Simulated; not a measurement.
# K2CoF4, a composed functional: a self-consistent calculation at fixed positions

Program: an electronic-structure code (development build), plane waves with its own PAW datasets. The cell is a known structure type with other elements put in, at an estimated volume. It was generated, and needn't be a real material.

## Input

Lengths are in Å, energies in eV and positions fractional. Keys for the starting density, mixing and convergence are left out.

```yaml
crystal:
  lattice:
    - [0.0, 3.965009, 0.0]
    - [3.965009, 0.0, 0.0]
    - [1.982505, 1.982505, -6.465741]
  atoms:
    - { symbol: K, position: [0.35377, 0.35377, 0.29246] }
    - { symbol: K, position: [0.64623, 0.64623, 0.70754] }
    - { symbol: Co, position: [0.0, 0.0, 0.0] }
    - { symbol: F, position: [0.5, 0.0, 0.0] }
    - { symbol: F, position: [0.0, 0.5, 0.0] }
    - { symbol: F, position: [0.15331, 0.15331, 0.69338] }
    - { symbol: F, position: [0.84669, 0.84669, 0.30662] }
kpoints:
  mp_grid: { grid: [3, 3, 2], shift: [0, 0, 0] }
magnetization:
  spin_polarized: false
scf:
  occupations: { method: fermi_dirac }
hamiltonian:
  pseudopotentials: { kind: paw }
  xc:
    exchange: hjs_pbesol
    correlation: pbesol
    exx: { coeff: 0.248, omega: 0.245 }
basis:
  ecutwfc: 420
```

## Result

The hybrid ran on the mesh above. Its free energy and density were then corrected to a 5×5×3 mesh, by adding the change that a PBEsol run showed between the two meshes.

- Free energy: -11362.5652 eV per cell, -1623.2236 eV per atom (its zero depends on the PAW datasets)
- Valence electrons: 63
- k-points at the start of the run: 8
- Spin: not polarised

Electrons near each atom are the smooth valence density's integral over a sphere (radii in Å: K 1.40, Co 1.39, F 0.96). The spheres may overlap, only waves up to 11 Å⁻¹ are summed, and the values aren't ionic charges.

| Atom | Electrons |
|---|---|
| K 1 | 7.85 |
| K 2 | 7.85 |
| Co 3 | 16.96 |
| F 4 | 6.76 |
| F 5 | 6.76 |
| F 6 | 6.73 |
| F 7 | 6.73 |

Long-wave Fourier components of the smooth valence density, as its integral over the cell times exp(-iG·r), in electrons:

| h k l | d, Å | Re | Im |
|---|---|---|---|
| 0 0 1 | 6.466 | 20.4 | 0.00 |
| 0 1 0 | 3.791 | 13.4 | 0.00 |
| 1 0 0 | 3.791 | 13.4 | 0.00 |
| 0 1 1 | 3.791 | 13.4 | 0.00 |
| 1 0 1 | 3.791 | 13.4 | 0.00 |
| 0 0 2 | 3.233 | 6.32 | 0.00 |
| 0 1 -1 | 2.918 | 10.9 | 0.00 |
| 1 0 -1 | 2.918 | 10.9 | 0.00 |
| 0 1 2 | 2.918 | 10.9 | 0.00 |
| 1 0 2 | 2.918 | 10.9 | 0.00 |
| 1 1 1 | 2.804 | 21.6 | 0.00 |
| 1 -1 0 | 2.804 | 21.6 | 0.00 |
| 1 1 0 | 2.572 | -4.38 | 0.00 |
| 1 1 2 | 2.572 | -4.38 | 0.00 |

This state isn't known to be the ground state.
